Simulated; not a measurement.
# Nb2P2S2, PBE +U with spin-orbit coupling: a self-consistent calculation at fixed positions

Program: an electronic-structure code (development build), plane waves with its own PAW datasets. The cell is a known structure type with other elements put in, at an estimated volume. It was generated, and needn't be a real material.

## Input

Lengths are in Å, energies in eV and positions fractional. Keys for the starting density, mixing and convergence are left out.

```yaml
crystal:
  lattice:
    - [0.0, 0.0, 4.692755]
    - [3.369906, 0.0, 0.0]
    - [1.684953, 6.001003, -2.346378]
  atoms:
    - { symbol: Nb, position: [0.6188, 0.8812, 0.2376], spin: 1, spin_axis: [0.25299, 0.90104, -0.35231] }
    - { symbol: Nb, position: [0.3812, 0.1188, 0.7624], spin: 1, spin_axis: [0.25299, 0.90104, -0.35231] }
    - { symbol: P, position: [0.221, 0.5, 0.0] }
    - { symbol: P, position: [0.779, 0.5, 0.0] }
    - { symbol: S, position: [0.211, 0.789, 0.422] }
    - { symbol: S, position: [0.789, 0.211, 0.578] }
kpoints:
  mp_grid: { grid: [4, 6, 3], shift: [0.0, 0.0, 0.5] }
magnetization:
  noncollinear: true
  spin_orbit: true
scf:
  occupations: { method: cold, width: 0.0926 }
hamiltonian:
  pseudopotentials: { kind: paw_fr }
  xc: pbe
  hubbard:
    projectors: all-electron-ortho-atomic
    sites: [{ species: Nb, l: d, u_eff: 3.21 }]
basis:
  ecutwfc: 420
```

## Result

- Free energy: -12419.2483 eV per cell, -2069.8747 eV per atom (its zero depends on the PAW datasets)
- Energy extrapolated to zero smearing: -12419.2476 eV per cell
- Valence electrons: 48
- k-points at the start of the run: 38
- Spin: spinor wavefunctions, with every site's spin moment under 0.01 μB

Electrons near each atom are the smooth valence density's integral over a sphere (radii in Å: Nb 1.40, P 1.39, S 1.32). The spheres may overlap, only waves up to 11 Å⁻¹ are summed, and the values aren't ionic charges.

| Atom | Electrons |
|---|---|
| Nb 1 | 11.45 |
| Nb 2 | 11.45 |
| P 3 | 5.10 |
| P 4 | 5.10 |
| S 5 | 5.45 |
| S 6 | 5.45 |

Eigenvalues of the Hubbard occupation matrices (spin and orbital together):

- Nb 1 4d: 0.35 0.35 0.36 0.36 0.39 0.39 0.42 0.42 0.57 0.57
- Nb 2 4d: 0.35 0.35 0.36 0.36 0.39 0.39 0.42 0.42 0.57 0.57

Long-wave Fourier components of the smooth valence density, as its integral over the cell times exp(-iG·r), in electrons:

| h k l | d, Å | Re | Im |
|---|---|---|---|
| 0 0 1 | 6.001 | 0.80 | 0.00 |
| 1 0 -1 | 4.370 | -10.6 | 0.00 |
| 1 0 0 | 4.370 | -10.6 | 0.00 |
| 0 1 0 | 3.244 | 8.04 | 0.00 |
| 0 1 1 | 3.244 | 8.04 | 0.00 |
| 1 0 -2 | 3.045 | 5.33 | 0.00 |
| 1 0 1 | 3.045 | 5.33 | 0.00 |
| 0 0 2 | 3.001 | -6.69 | 0.00 |
| 1 1 0 | 2.737 | -8.24 | 0.00 |
| 1 -1 -1 | 2.737 | -8.24 | 0.00 |
| 0 1 2 | 2.577 | -11.7 | 0.00 |
| 0 1 -1 | 2.577 | -11.7 | 0.00 |
| 1 1 -1 | 2.490 | -4.36 | 0.00 |
| 1 -1 -2 | 2.490 | -4.36 | 0.00 |

This state isn't known to be the ground state.
